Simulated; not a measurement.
# Sc6Ag6Sn6, LDA: a self-consistent calculation at fixed positions

Program: an electronic-structure code (development build), plane waves with its own PAW datasets. The cell is disordered. It was generated, and needn't be a real material.

## Input

Lengths are in Å, energies in eV and positions fractional. Keys for the starting density, mixing and convergence are left out.

```yaml
crystal:
  lattice:
    - [7.587242, -0.067299, -0.508428]
    - [0.884894, 7.757032, -0.294378]
    - [0.464103, 1.235894, 7.249036]
  atoms:
    - { symbol: Sc, position: [0.14684, 0.398755, 0.909901] }
    - { symbol: Sc, position: [0.634009, 0.170749, 0.417056] }
    - { symbol: Sc, position: [0.740031, 0.553171, 0.20601] }
    - { symbol: Sc, position: [0.276004, 0.150574, 0.625346] }
    - { symbol: Sc, position: [0.344362, 0.745001, 0.903685] }
    - { symbol: Sc, position: [0.84896, 0.931998, 0.167074] }
    - { symbol: Ag, position: [0.212694, 0.037439, 0.105925] }
    - { symbol: Ag, position: [0.370463, 0.458995, 0.223691] }
    - { symbol: Ag, position: [0.650807, 0.775492, 0.499695] }
    - { symbol: Ag, position: [0.920588, 0.027633, 0.694103] }
    - { symbol: Ag, position: [0.853607, 0.683894, 0.82867] }
    - { symbol: Ag, position: [0.471888, 0.456757, 0.693731] }
    - { symbol: Sn, position: [0.825599, 0.407459, 0.602944] }
    - { symbol: Sn, position: [0.144793, 0.51828, 0.510661] }
    - { symbol: Sn, position: [0.000755, 0.248385, 0.315102] }
    - { symbol: Sn, position: [0.761851, 0.282723, 0.961811] }
    - { symbol: Sn, position: [0.268507, 0.836644, 0.4484] }
    - { symbol: Sn, position: [0.590331, 0.015849, 0.858553] }
kpoints:
  mp_grid: { grid: [3, 3, 3], shift: [0.0, 0.5, 0.5] }
magnetization:
  spin_polarized: false
scf:
  occupations: { method: gaussian, width: 0.0289 }
  lower_state_search: "off"
hamiltonian:
  pseudopotentials: { kind: paw }
  xc: lda
basis:
  ecutwfc: 420
```

## Result

- Free energy: -92558.2384 eV per cell, -5142.1244 eV per atom (its zero depends on the PAW datasets)
- Energy extrapolated to zero smearing: -92558.2356 eV per cell
- Valence electrons: 264
- k-points at the start of the run: 14
- Spin: not polarised

Electrons near each atom are the smooth valence density's integral over a sphere (radii in Å: Sc 1.40, Ag 1.40, Sn 1.40). The spheres may overlap, only waves up to 11 Å⁻¹ are summed, and the values aren't ionic charges.

| Atom | Electrons |
|---|---|
| Sc 1 | 9.47 |
| Sc 2 | 9.48 |
| Sc 3 | 9.48 |
| Sc 4 | 9.55 |
| Sc 5 | 9.34 |
| Sc 6 | 9.44 |
| Ag 7 | 18.07 |
| Ag 8 | 18.05 |
| Ag 9 | 18.04 |
| Ag 10 | 18.06 |
| Ag 11 | 18.05 |
| Ag 12 | 18.11 |
| Sn 13 | 12.51 |
| Sn 14 | 12.46 |
| Sn 15 | 12.42 |
| Sn 16 | 12.39 |
| Sn 17 | 12.27 |
| Sn 18 | 12.38 |

Long-wave Fourier components of the smooth valence density, as the integral over the cell of the density times exp(-iG·r), in electrons:

| h k l | d, Å | Re | Im |
|---|---|---|---|
| 0 1 0 | 7.694 | -8.40 | -9.11 |
| 1 0 0 | 7.560 | 2.85 | 11.2 |
| 0 0 1 | 7.298 | -15.5 | 20.9 |
| 1 1 0 | 5.711 | 7.43 | -7.15 |
| 0 1 1 | 5.702 | 2.49 | -7.00 |
| 1 0 -1 | 5.302 | 27.8 | -2.61 |
| 1 0 1 | 5.201 | -16.9 | -2.09 |
| 1 -1 0 | 5.122 | 22.0 | 14.6 |
| 0 1 -1 | 4.964 | 18.2 | -4.48 |
| 1 1 1 | 4.702 | -12.8 | -4.58 |
| 1 -1 -1 | 4.416 | -3.87 | -12.5 |
| 1 1 -1 | 4.317 | 15.1 | 7.98 |
| 1 -1 1 | 4.000 | 3.68 | -17.1 |
| 0 2 0 | 3.847 | 27.3 | 8.56 |

This state isn't known to be the ground state.
